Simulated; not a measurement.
# Cu2O4Cr2, r2SCAN: a self-consistent calculation at fixed positions

Program: an electronic-structure code (development build), plane waves with its own PAW datasets. The cell matches entry 8104065 of the Crystallography Open Database, at 1.005 times its volume per atom.

## Input

Lengths are in Å, energies in eV and positions fractional. Keys for the starting density, mixing and convergence are left out.

```yaml
crystal:
  lattice:
    - [2.97872769, 0.0, 0.0]
    - [-1.48936384, 2.5796543, 0.0]
    - [0.0, 0.0, 11.41812227]
  atoms:
    - { symbol: Cu, position: [0.3333, 0.6667, 0.25], spin: 1.0 }
    - { symbol: Cu, position: [0.6666, 0.3333, 0.75], spin: -1.0 }
    - { symbol: O, position: [0.3333, 0.6667, 0.0881], spin: 0.0 }
    - { symbol: O, position: [0.6666, 0.3333, 0.5881], spin: 0.0 }
    - { symbol: O, position: [0.3333, 0.6667, 0.4119], spin: 0.0 }
    - { symbol: O, position: [0.6667, 0.3334, 0.9119], spin: 0.0 }
    - { symbol: Cr, position: [0.0, 0.0, 0.0], spin: 3.0 }
    - { symbol: Cr, position: [0.0, 0.0, 0.5], spin: -3.0 }
kpoints:
  mp_grid: { grid: [7, 7, 2], shift: [0.0, 0.0, 0.0] }
magnetization:
  spin_polarized: true
scf:
  occupations: { method: fermi_dirac }
hamiltonian:
  pseudopotentials: { kind: paw }
  xc: r2scan
basis:
  ecutwfc: 500
```

## Result

- Free energy: -22305.8884 eV per cell, -2788.2361 eV per atom (its zero depends on the PAW datasets)
- Energy extrapolated to zero smearing: -22305.8884 eV per cell
- Valence electrons: 90
- k-points at the start of the run: 50
- Spin: collinear
- Total spin moment of the cell: about 0.0 μB

Electrons near each atom are the smooth valence density's integral over a sphere (radii in Å: Cu 1.40, O 0.95, Cr 1.40). The spheres may overlap, only waves up to 11 Å⁻¹ are summed, and the values aren't ionic charges. The spin moments are the program's own, from other spheres that don't overlap.

| Atom | Electrons | Spin moment, μB |
|---|---|---|
| Cu 1 | 18.95 | 0.00 |
| Cu 2 | 18.95 | 0.00 |
| O 3 | 5.81 | 0.01 |
| O 4 | 5.81 | -0.01 |
| O 5 | 5.81 | -0.01 |
| O 6 | 5.81 | 0.01 |
| Cr 7 | 14.01 | 2.45 |
| Cr 8 | 14.01 | -2.45 |

Long-wave Fourier components of the smooth valence density, as its integral over the cell times exp(-iG·r), in electrons:

| h k l | d, Å | Re | Im |
|---|---|---|---|
| 0 0 2 | 5.709 | -0.56 | 0.00 |
| 0 0 4 | 2.854 | 36.1 | 0.00 |
| 0 1 0 | 2.580 | -4.78 | 0.00 |
| 1 0 0 | 2.580 | -4.79 | -0.01 |
| 1 -1 0 | 2.580 | -4.79 | -0.01 |
| 0 1 1 | 2.516 | 30.2 | 0.00 |
| 0 1 -1 | 2.516 | -30.2 | 0.00 |
| 1 0 1 | 2.516 | -30.2 | -0.01 |
| 1 0 -1 | 2.516 | 30.2 | 0.01 |
| 1 -1 1 | 2.516 | 30.2 | 0.01 |
| 1 -1 -1 | 2.516 | -30.2 | -0.01 |
| 0 1 2 | 2.351 | 25.0 | 0.00 |
| 0 1 -2 | 2.351 | 25.0 | 0.00 |
| 1 0 2 | 2.351 | 25.0 | 0.01 |

This state isn't known to be the ground state.
